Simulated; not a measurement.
# NiF6Pt, PBE: a self-consistent calculation at fixed positions

Program: an electronic-structure code (development build), plane waves with its own PAW datasets. The cell is strained, with displaced atoms. It was generated, and needn't be a real material.

## Input

Lengths are in Å, energies in eV and positions fractional. Keys for the starting density, mixing and convergence are left out.

```yaml
crystal:
  lattice:
    - [4.915403, 0.116792, -0.001415]
    - [-2.356556, 4.244984, -0.090736]
    - [-2.425295, 1.278398, 4.769255]
  atoms:
    - { symbol: Ni, position: [0.489164, 0.503143, 0.500915] }
    - { symbol: F, position: [0.24287, 0.095315, 0.773393] }
    - { symbol: F, position: [0.887743, 0.368339, 0.740487] }
    - { symbol: F, position: [0.597518, 0.735556, 0.790382] }
    - { symbol: F, position: [0.742087, 0.863149, 0.259465] }
    - { symbol: F, position: [0.081876, 0.607967, 0.244785] }
    - { symbol: F, position: [0.356086, 0.265849, 0.22355] }
    - { symbol: Pt, position: [0.025631, 0.019549, 0.996802] }
kpoints:
  mp_grid: { grid: [4, 4, 4], shift: [0.0, 0.0, 0.0] }
magnetization:
  spin_polarized: false
scf:
  occupations: { method: fermi_dirac }
  lower_state_search: "off"
hamiltonian:
  pseudopotentials: { kind: paw }
  xc: pbe
basis:
  ecutwfc: 420
```

## Result

- Free energy: -23205.9987 eV per cell, -2900.7498 eV per atom (its zero depends on the PAW datasets)
- Energy extrapolated to zero smearing: -23205.8701 eV per cell
- Valence electrons: 78
- k-points at the start of the run: 36
- Spin: not polarised

Electrons near each atom are the smooth valence density's integral over a sphere (radii in Å: Ni 1.38, F 0.96, Pt 1.40). The spheres may overlap, only waves up to 11 Å⁻¹ are summed, and the values aren't ionic charges.

| Atom | Electrons |
|---|---|
| Ni 1 | 17.42 |
| F 2 | 6.80 |
| F 3 | 6.73 |
| F 4 | 6.67 |
| F 5 | 6.67 |
| F 6 | 6.68 |
| F 7 | 6.81 |
| Pt 8 | 17.86 |

Long-wave Fourier components of the smooth valence density, as its integral over the cell times exp(-iG·r), in electrons:

| h k l | d, Å | Re | Im |
|---|---|---|---|
| 0 0 1 | 4.796 | 1.53 | 0.15 |
| 0 1 0 | 4.165 | -2.98 | -0.71 |
| 1 0 0 | 4.144 | -0.84 | -3.39 |
| 1 -1 -1 | 3.992 | 0.77 | -0.47 |
| 1 0 -1 | 3.759 | 27.8 | -1.45 |
| 1 -1 0 | 3.648 | 31.5 | 1.28 |
| 0 1 1 | 3.623 | 31.2 | 0.13 |
| 0 1 -1 | 2.816 | 19.3 | -2.95 |
| 1 0 1 | 2.746 | 18.3 | -2.85 |
| 1 -1 -2 | 2.699 | 20.7 | -2.14 |
| 1 1 0 | 2.527 | 6.54 | -4.24 |
| 2 -1 -1 | 2.456 | 8.08 | -1.18 |
| 1 -2 -1 | 2.425 | 6.10 | 1.49 |
| 1 0 -2 | 2.423 | -3.61 | -0.86 |

This state isn't known to be the ground state.
